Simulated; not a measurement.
# Sc4Fe4O12, PBE +U: a self-consistent calculation at fixed positions

Program: an electronic-structure code (development build), plane waves with its own PAW datasets. The cell matches entry 4122825 of the Crystallography Open Database, at 0.968 times its volume per atom.

## Input

Lengths are in Å, energies in eV and positions fractional. Keys for the starting density, mixing and convergence are left out.

```yaml
crystal:
  lattice:
    - [2.57002982, 1.48381043, 4.59470967]
    - [-2.57002982, 1.48381043, 4.59470967]
    - [0.0, -5.93522195, 9.18941935]
  atoms:
    - { symbol: Sc, position: [0.2105, 0.2105, 0.10525], spin: 0.0 }
    - { symbol: Sc, position: [0.2105, 0.2105, 0.60525], spin: 0.0 }
    - { symbol: Sc, position: [0.7105, 0.7105, 0.35525], spin: 0.0 }
    - { symbol: Sc, position: [0.7105, 0.7105, 0.85525], spin: 0.0 }
    - { symbol: Fe, position: [0.0, 0.0, 0.0], spin: 4.0 }
    - { symbol: Fe, position: [0.0, 0.0, 0.5], spin: 4.0 }
    - { symbol: Fe, position: [0.5, 0.5, 0.25], spin: -4.0 }
    - { symbol: Fe, position: [0.5, 0.5, 0.75], spin: -4.0 }
    - { symbol: O, position: [0.1205, 0.3997, 0.39665], spin: 0.0 }
    - { symbol: O, position: [0.1205, 0.3997, 0.89665], spin: 0.0 }
    - { symbol: O, position: [0.7933, 0.1205, 0.19985], spin: 0.0 }
    - { symbol: O, position: [0.7933, 0.1205, 0.69985], spin: 0.0 }
    - { symbol: O, position: [0.3997, 0.7933, 0.06025], spin: 0.0 }
    - { symbol: O, position: [0.3997, 0.7933, 0.56025], spin: 0.0 }
    - { symbol: O, position: [0.2933, 0.8997, 0.31025], spin: 0.0 }
    - { symbol: O, position: [0.2933, 0.8997, 0.81025], spin: 0.0 }
    - { symbol: O, position: [0.8997, 0.6205, 0.14665], spin: 0.0 }
    - { symbol: O, position: [0.8997, 0.6205, 0.64665], spin: 0.0 }
    - { symbol: O, position: [0.6205, 0.2933, 0.44985], spin: 0.0 }
    - { symbol: O, position: [0.6205, 0.2933, 0.94985], spin: 0.0 }
kpoints:
  mp_grid: { grid: [4, 4, 2], shift: [0.0, 0.0, 0.0] }
magnetization:
  spin_polarized: true
scf:
  occupations: { method: gaussian, width: 0.0632 }
hamiltonian:
  pseudopotentials: { kind: paw }
  xc: pbe
  hubbard:
    projectors: all-electron-ortho-atomic
    sites:
      - { species: Fe, l: d, u_eff: 3.75 }
      - { species: O, l: p, u_eff: 3.03 }
total_charge: -1
basis:
  ecutwfc: 420
```

## Result

- Free energy: -33259.8461 eV per cell, -1662.9923 eV per atom (its zero depends on the PAW datasets)
- Energy extrapolated to zero smearing: -33259.8461 eV per cell
- Valence electrons: 181
- k-points at the start of the run: 20 (the crystal's symmetry wasn't imposed)
- Spin: collinear
- Total spin moment of the cell: about -1.0 μB

Electrons near each atom are the smooth valence density's integral over a sphere (radii in Å: Sc 1.40, Fe 1.40, O 0.95). The spheres may overlap, only waves up to 11 Å⁻¹ are summed, and the values aren't ionic charges. The spin moments are the program's own, from other spheres that don't overlap.

| Atom | Electrons | Spin moment, μB |
|---|---|---|
| Sc 1 | 10.23 | 0.01 |
| Sc 2 | 10.22 | 0.02 |
| Sc 3 | 10.21 | -0.01 |
| Sc 4 | 10.22 | -0.01 |
| Fe 5 | 15.89 | 3.84 |
| Fe 6 | 16.10 | 3.19 |
| Fe 7 | 15.91 | -3.82 |
| Fe 8 | 15.91 | -3.81 |
| O 9 | 5.83 | -0.11 |
| O 10 | 5.84 | -0.03 |
| O 11 | 5.84 | -0.03 |
| O 12 | 5.83 | -0.11 |
| O 13 | 5.84 | -0.03 |
| O 14 | 5.83 | -0.11 |
| O 15 | 5.83 | -0.06 |
| O 16 | 5.83 | 0.06 |
| O 17 | 5.84 | 0.06 |
| O 18 | 5.83 | -0.05 |
| O 19 | 5.83 | -0.05 |
| O 20 | 5.84 | 0.06 |

Long-wave Fourier components of the smooth valence density, as its integral over the cell times exp(-iG·r), in electrons:

| h k l | d, Å | Re | Im |
|---|---|---|---|
| 0 0 1 | 8.472 | -0.16 | 0.00 |
| 1 1 1 | 4.688 | -0.17 | -0.03 |
| 1 1 2 | 4.595 | 0.12 | 0.05 |
| 0 1 1 | 4.486 | -0.15 | -0.03 |
| 1 0 1 | 4.486 | -0.23 | 0.01 |
| 0 1 0 | 4.236 | 0.18 | 0.01 |
| 1 0 0 | 4.236 | 0.14 | 0.01 |
| 0 0 2 | 4.236 | 0.14 | 0.00 |
| 1 1 0 | 3.739 | 28.1 | -20.1 |
| 0 1 2 | 3.739 | 28.1 | -20.1 |
| 1 0 2 | 3.739 | 28.2 | -20.1 |
| 1 1 3 | 3.602 | -0.13 | -0.05 |
| 0 1 -1 | 3.340 | -0.23 | 0.01 |
| 1 0 -1 | 3.340 | -0.11 | -0.03 |

This state isn't known to be the ground state.
